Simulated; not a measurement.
# Nb6Pt2, r2SCAN: a self-consistent calculation at fixed positions

Program: an electronic-structure code (development build), plane waves with its own PAW datasets. The cell is strained, with displaced atoms. It was generated, and needn't be a real material.

## Input

Lengths are in Å, energies in eV and positions fractional. Keys for the starting density, mixing and convergence are left out.

```yaml
crystal:
  lattice:
    - [5.12799, 0.052842, -0.064212]
    - [0.052842, 5.042602, -0.040681]
    - [-0.064212, -0.040681, 5.187028]
  atoms:
    - { symbol: Nb, position: [0.256428, 0.985808, 0.500435] }
    - { symbol: Nb, position: [0.479342, 0.767557, 0.012101] }
    - { symbol: Nb, position: [0.752591, 0.999163, 0.493834] }
    - { symbol: Nb, position: [0.470793, 0.264749, 0.014485] }
    - { symbol: Nb, position: [0.004046, 0.490009, 0.751211] }
    - { symbol: Nb, position: [0.000467, 0.500199, 0.256292] }
    - { symbol: Pt, position: [0.04381, 0.988438, 0.023176] }
    - { symbol: Pt, position: [0.486449, 0.51368, 0.514197] }
kpoints:
  mp_grid: { grid: [4, 4, 4], shift: [0.0, 0.5, 0.0] }
magnetization:
  spin_polarized: false
scf:
  occupations: { method: fermi_dirac }
  lower_state_search: "off"
hamiltonian:
  pseudopotentials: { kind: paw }
  xc: r2scan
basis:
  ecutwfc: 500
```

## Result

- Free energy: -52458.0293 eV per cell, -6557.2537 eV per atom (its zero depends on the PAW datasets)
- Energy extrapolated to zero smearing: -52457.9064 eV per cell
- Valence electrons: 114
- k-points at the start of the run: 32
- Spin: not polarised

Electrons near each atom are the smooth valence density's integral over a sphere (radii in Å: Nb 1.40, Pt 1.40). The spheres may overlap, only waves up to 11 Å⁻¹ are summed, and the values aren't ionic charges.

| Atom | Electrons |
|---|---|
| Nb 1 | 11.64 |
| Nb 2 | 11.70 |
| Nb 3 | 11.50 |
| Nb 4 | 11.63 |
| Nb 5 | 11.51 |
| Nb 6 | 11.56 |
| Pt 7 | 17.38 |
| Pt 8 | 17.28 |

Long-wave Fourier components of the smooth valence density, as the integral over the cell of the density times exp(-iG·r), in electrons:

| h k l | d, Å | Re | Im |
|---|---|---|---|
| 0 0 1 | 5.185 | -0.48 | -2.93 |
| 1 0 0 | 5.126 | -0.52 | -8.83 |
| 0 1 0 | 5.041 | 0.16 | 2.67 |
| 1 0 -1 | 3.691 | 8.49 | -3.44 |
| 0 1 -1 | 3.643 | 8.63 | 2.28 |
| 1 1 0 | 3.632 | 8.53 | -2.82 |
| 1 0 1 | 3.601 | 8.23 | -6.43 |
| 0 1 1 | 3.587 | 9.45 | -4.19 |
| 1 -1 0 | 3.558 | 7.31 | -1.25 |
| 1 1 -1 | 3.016 | -1.32 | -1.66 |
| 1 -1 -1 | 2.942 | 1.69 | -4.83 |
| 1 1 1 | 2.935 | -0.61 | -2.65 |
| 1 -1 1 | 2.925 | -0.47 | -5.89 |
| 0 0 2 | 2.593 | 29.5 | -5.30 |

This state isn't known to be the ground state.
